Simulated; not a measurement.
# SrSn2Al2, a composed functional: a self-consistent calculation at fixed positions

Program: an electronic-structure code (development build), plane waves with its own PAW datasets. The cell is a known structure type with other elements put in, at an estimated volume. It was generated, and needn't be a real material.

## Input

Lengths are in Å, energies in eV and positions fractional. Keys for the starting density, mixing and convergence are left out.

```yaml
crystal:
  lattice:
    - [2.063859, 3.574709, 0.0]
    - [-2.063859, 3.574709, 0.0]
    - [0.0, -2.383139, 8.747023]
  atoms:
    - { symbol: Sr, position: [0.0, 0.0, 0.0] }
    - { symbol: Sn, position: [0.2086, 0.2086, 0.6258] }
    - { symbol: Sn, position: [0.7914, 0.7914, 0.3742] }
    - { symbol: Al, position: [0.40736, 0.40736, 0.22208] }
    - { symbol: Al, position: [0.59264, 0.59264, 0.77792] }
kpoints:
  mp_grid: { grid: [4, 4, 1], shift: [0, 0, 0] }
magnetization:
  spin_polarized: false
scf:
  occupations: { method: gaussian, width: 0.1841 }
hamiltonian:
  pseudopotentials: { kind: paw }
  xc: { exchange: pbesol, correlation: pbesol, exx: { coeff: 0.125 } }
basis:
  ecutwfc: 420
```

## Result

The hybrid ran on the mesh above. Its free energy and density were then corrected to a 5×5×2 mesh, by adding the change that a PBEsol run showed between the two meshes.

- Free energy: -16476.9802 eV per cell, -3295.3960 eV per atom (its zero depends on the PAW datasets)
- Valence electrons: 44
- k-points at the start of the run: 7
- Spin: not polarised

Electrons near each atom are the smooth valence density's integral over a sphere (radii in Å: Sr 1.40, Sn 1.40, Al 1.40). The spheres may overlap, only waves up to 11 Å⁻¹ are summed, and the values aren't ionic charges.

| Atom | Electrons |
|---|---|
| Sr 1 | 8.14 |
| Sn 2 | 12.27 |
| Sn 3 | 12.27 |
| Al 4 | 2.07 |
| Al 5 | 2.07 |

Long-wave Fourier components of the smooth valence density, as its integral over the cell times exp(-iG·r), in electrons:

| h k l | d, Å | Re | Im |
|---|---|---|---|
| 0 0 1 | 8.747 | -8.47 | 0.00 |
| 0 0 2 | 4.373 | 3.78 | 0.00 |
| 0 1 0 | 3.542 | 8.75 | 0.00 |
| 1 0 0 | 3.542 | 8.75 | 0.00 |
| 1 1 -1 | 3.542 | 8.75 | 0.00 |
| 0 1 -1 | 3.449 | -9.82 | 0.00 |
| 1 0 -1 | 3.449 | -9.82 | 0.00 |
| 1 1 0 | 3.449 | -9.81 | 0.00 |
| 0 1 1 | 3.139 | 12.5 | 0.00 |
| 1 0 1 | 3.139 | 12.5 | 0.00 |
| 1 1 -2 | 3.139 | 12.6 | 0.00 |
| 0 1 -2 | 2.954 | 20.8 | 0.00 |
| 1 0 -2 | 2.954 | 20.8 | 0.00 |
| 1 1 1 | 2.954 | 20.8 | 0.00 |

This state isn't known to be the ground state.
